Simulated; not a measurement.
# Rb2O6As2H2, r2SCAN: a self-consistent calculation at fixed positions

Program: an electronic-structure code (development build), plane waves with its own PAW datasets. The cell is a known structure type with other elements put in, at an estimated volume. It was generated, and needn't be a real material.

## Input

Lengths are in Å, energies in eV and positions fractional. Keys for the starting density, mixing and convergence are left out.

```yaml
crystal:
  lattice:
    - [-0.292612, 6.09644, 0.0]
    - [7.688529, 3.04822, 0.0]
    - [1.013742, 0.00087, -4.037061]
  atoms:
    - { symbol: Rb, position: [0.32784, 0.32442, 0.70458] }
    - { symbol: Rb, position: [0.67216, 0.67558, 0.29542] }
    - { symbol: O, position: [0.80039, 0.37622, 0.9043] }
    - { symbol: O, position: [0.19961, 0.62378, 0.0957] }
    - { symbol: O, position: [0.71836, 0.15088, 0.2702] }
    - { symbol: O, position: [0.28164, 0.84912, 0.7298] }
    - { symbol: O, position: [0.10068, 0.15664, 0.2655] }
    - { symbol: O, position: [0.89932, 0.84336, 0.7345] }
    - { symbol: As, position: [0.8801, 0.232, 0.138] }
    - { symbol: As, position: [0.1199, 0.768, 0.862] }
    - { symbol: H, position: [0.808599, 0.044301, 0.45357] }
    - { symbol: H, position: [0.191401, 0.955699, 0.54643] }
kpoints:
  mp_grid: { grid: [3, 3, 5], shift: [0.0, 0.0, 0.5] }
magnetization:
  spin_polarized: false
scf:
  occupations: { method: fermi_dirac }
  lower_state_search: "off"
hamiltonian:
  pseudopotentials: { kind: paw }
  xc: r2scan
basis:
  ecutwfc: 500
```

## Result

- Free energy: -19699.0688 eV per cell, -1641.5891 eV per atom (its zero depends on the PAW datasets)
- Energy extrapolated to zero smearing: -19699.0482 eV per cell
- Valence electrons: 86
- k-points at the start of the run: 23
- Spin: not polarised

Electrons near each atom are the smooth valence density's integral over a sphere (radii in Å: Rb 1.40, O 0.95, As 1.40, H 0.66). The spheres may overlap, only waves up to 11 Å⁻¹ are summed, and the values aren't ionic charges.

| Atom | Electrons |
|---|---|
| Rb 1 | 7.46 |
| Rb 2 | 7.46 |
| O 3 | 6.73 |
| O 4 | 6.73 |
| O 5 | 6.44 |
| O 6 | 6.44 |
| O 7 | 6.59 |
| O 8 | 6.59 |
| As 9 | 21.46 |
| As 10 | 21.46 |
| H 11 | 0.93 |
| H 12 | 0.93 |

Long-wave Fourier components of the smooth valence density, as its integral over the cell times exp(-iG·r), in electrons:

| h k l | d, Å | Re | Im |
|---|---|---|---|
| 0 1 0 | 7.591 | 2.71 | 0.00 |
| 1 0 0 | 5.751 | 23.4 | 0.00 |
| 1 1 0 | 5.568 | 24.7 | 0.00 |
| 0 0 1 | 4.037 | 16.8 | 0.00 |
| 0 1 1 | 3.989 | -26.0 | 0.00 |
| 1 -1 0 | 3.986 | -11.2 | 0.00 |
| 1 2 0 | 3.808 | -9.39 | 0.00 |
| 0 2 0 | 3.795 | -34.0 | 0.00 |
| 1 0 -1 | 3.457 | -4.93 | 0.00 |
| 1 1 1 | 3.417 | -1.27 | 0.00 |
| 0 1 -1 | 3.251 | 14.4 | 0.00 |
| 0 2 1 | 3.178 | -44.5 | 0.00 |
| 1 0 1 | 3.170 | 29.1 | 0.00 |
| 1 -1 -1 | 3.155 | -39.3 | 0.00 |

This state isn't known to be the ground state.
